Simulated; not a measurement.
# Sn2Te2, PBE: a self-consistent calculation at fixed positions

Program: an electronic-structure code (development build), plane waves with its own PAW datasets. The cell is strained, with displaced atoms. It was generated, and needn't be a real material.

## Input

Lengths are in Å, energies in eV and positions fractional. Keys for the starting density, mixing and convergence are left out.

```yaml
crystal:
  lattice:
    - [-3.131971, 6.416197, 2.992086]
    - [3.254302, -0.047035, 3.208486]
    - [3.130114, 3.168594, 0.077153]
  atoms:
    - { symbol: Sn, position: [0.012202, 0.988032, 0.05485], spin: 0.25 }
    - { symbol: Sn, position: [0.489786, 0.510597, 0.98588], spin: 0.25 }
    - { symbol: Te, position: [0.235782, 0.712359, 0.533884], spin: 0.25 }
    - { symbol: Te, position: [0.773421, 0.307946, 0.429623], spin: 0.25 }
kpoints:
  mp_grid: { grid: [3, 5, 5], shift: [0.0, 0.0, 0.5] }
magnetization:
  spin_polarized: true
scf:
  occupations: { method: fermi_dirac, width: 0.023 }
hamiltonian:
  pseudopotentials: { kind: paw }
  xc: pbe
basis:
  ecutwfc: 420
total_charge: 1.0
```

## Result

- Free energy: -26017.9940 eV per cell, -6504.4985 eV per atom (its zero depends on the PAW datasets)
- Energy extrapolated to zero smearing: -26017.9908 eV per cell
- Valence electrons: 59
- k-points at the start of the run: 38
- Spin: collinear, with every site's spin moment under 0.01 μB

Electrons near each atom are the smooth valence density's integral over a sphere (radii in Å: Sn 1.40, Te 1.40). The spheres may overlap, only waves up to 11 Å⁻¹ are summed, and the values aren't ionic charges.

| Atom | Electrons |
|---|---|
| Sn 1 | 12.01 |
| Sn 2 | 11.90 |
| Te 3 | 14.00 |
| Te 4 | 13.96 |

Long-wave Fourier components of the smooth valence density, as its integral over the cell times exp(-iG·r), in electrons:

| h k l | d, Å | Re | Im |
|---|---|---|---|
| 1 0 0 | 7.170 | 3.37 | -1.81 |
| 0 1 1 | 3.847 | -0.93 | -2.80 |
| 0 1 0 | 3.845 | -6.65 | 1.78 |
| 1 0 1 | 3.812 | 3.92 | -4.96 |
| 1 -1 0 | 3.755 | -2.98 | -0.96 |
| 1 1 1 | 3.683 | -3.59 | -2.86 |
| 2 0 0 | 3.585 | -2.55 | 0.97 |
| 0 0 1 | 3.562 | -2.28 | -4.62 |
| 2 0 1 | 3.200 | 35.4 | -1.13 |
| 1 -1 -1 | 3.157 | 35.9 | 0.41 |
| 1 1 0 | 3.112 | 34.2 | -1.68 |
| 2 -1 0 | 2.974 | 1.15 | -3.38 |
| 2 1 1 | 2.901 | -4.37 | -4.39 |
| 1 0 -1 | 2.798 | -7.77 | 3.30 |

This state isn't known to be the ground state.
